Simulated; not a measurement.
# Pb2Ca2, HSE06: a self-consistent calculation at fixed positions

Program: an electronic-structure code (development build), plane waves with its own PAW datasets. The cell is a known structure type with other elements put in, then strained and with its atoms displaced. It was generated, and needn't be a real material.

## Input

Lengths are in Å, energies in eV and positions fractional. Keys for the starting density, mixing and convergence are left out.

```yaml
crystal:
  lattice:
    - [2.559279, 4.267122, 0.001172]
    - [-2.582765, 4.280682, -0.043714]
    - [0.07236, -0.039596, 8.087828]
  atoms:
    - { symbol: Pb, position: [0.318851, 0.342647, 0.370299] }
    - { symbol: Pb, position: [0.735227, 0.646816, 0.917326] }
    - { symbol: Ca, position: [0.348357, 0.367188, 0.020543] }
    - { symbol: Ca, position: [0.625326, 0.723509, 0.476795] }
kpoints:
  mp_grid: { grid: [3, 2, 1], shift: [0, 0, 0] }
magnetization:
  spin_polarized: false
scf:
  occupations: { method: fermi_dirac }
hamiltonian:
  pseudopotentials: { kind: paw }
  xc: hse06
basis:
  ecutwfc: 420
```

## Result

The hybrid ran on the mesh above. Its free energy and density were then corrected to a 4×4×3 mesh, by adding the change that a PBE run showed between the two meshes.

- Free energy: -27453.3439 eV per cell, -6863.3360 eV per atom (its zero depends on the PAW datasets)
- Valence electrons: 48
- k-points at the start of the run: 4
- Spin: not polarised

Electrons near each atom are the smooth valence density's integral over a sphere (radii in Å: Pb 1.40, Ca 1.40). The spheres may overlap, only waves up to 11 Å⁻¹ are summed, and the values aren't ionic charges.

| Atom | Electrons |
|---|---|
| Pb 1 | 12.16 |
| Pb 2 | 12.07 |
| Ca 3 | 8.47 |
| Ca 4 | 8.37 |

Long-wave Fourier components of the smooth valence density, as its integral over the cell times exp(-iG·r), in electrons:

| h k l | d, Å | Re | Im |
|---|---|---|---|
| 0 0 1 | 8.087 | 2.34 | -5.45 |
| 0 1 0 | 4.416 | -17.7 | 1.31 |
| 1 0 0 | 4.396 | -14.2 | -0.03 |
| 1 1 0 | 4.274 | -18.2 | 2.93 |
| 0 0 2 | 4.043 | 17.3 | 18.3 |
| 0 1 -1 | 3.909 | 4.35 | -1.12 |
| 1 0 1 | 3.878 | -7.98 | 7.57 |
| 1 0 -1 | 3.846 | 13.5 | 0.25 |
| 0 1 1 | 3.843 | -13.7 | 2.16 |
| 1 1 -1 | 3.794 | -9.03 | -0.15 |
| 1 1 1 | 3.763 | 8.62 | 1.73 |
| 0 1 -2 | 3.013 | -5.01 | 11.9 |
| 1 0 2 | 2.991 | -8.89 | -0.50 |
| 1 0 -2 | 2.961 | -5.07 | 7.53 |

This state isn't known to be the ground state.
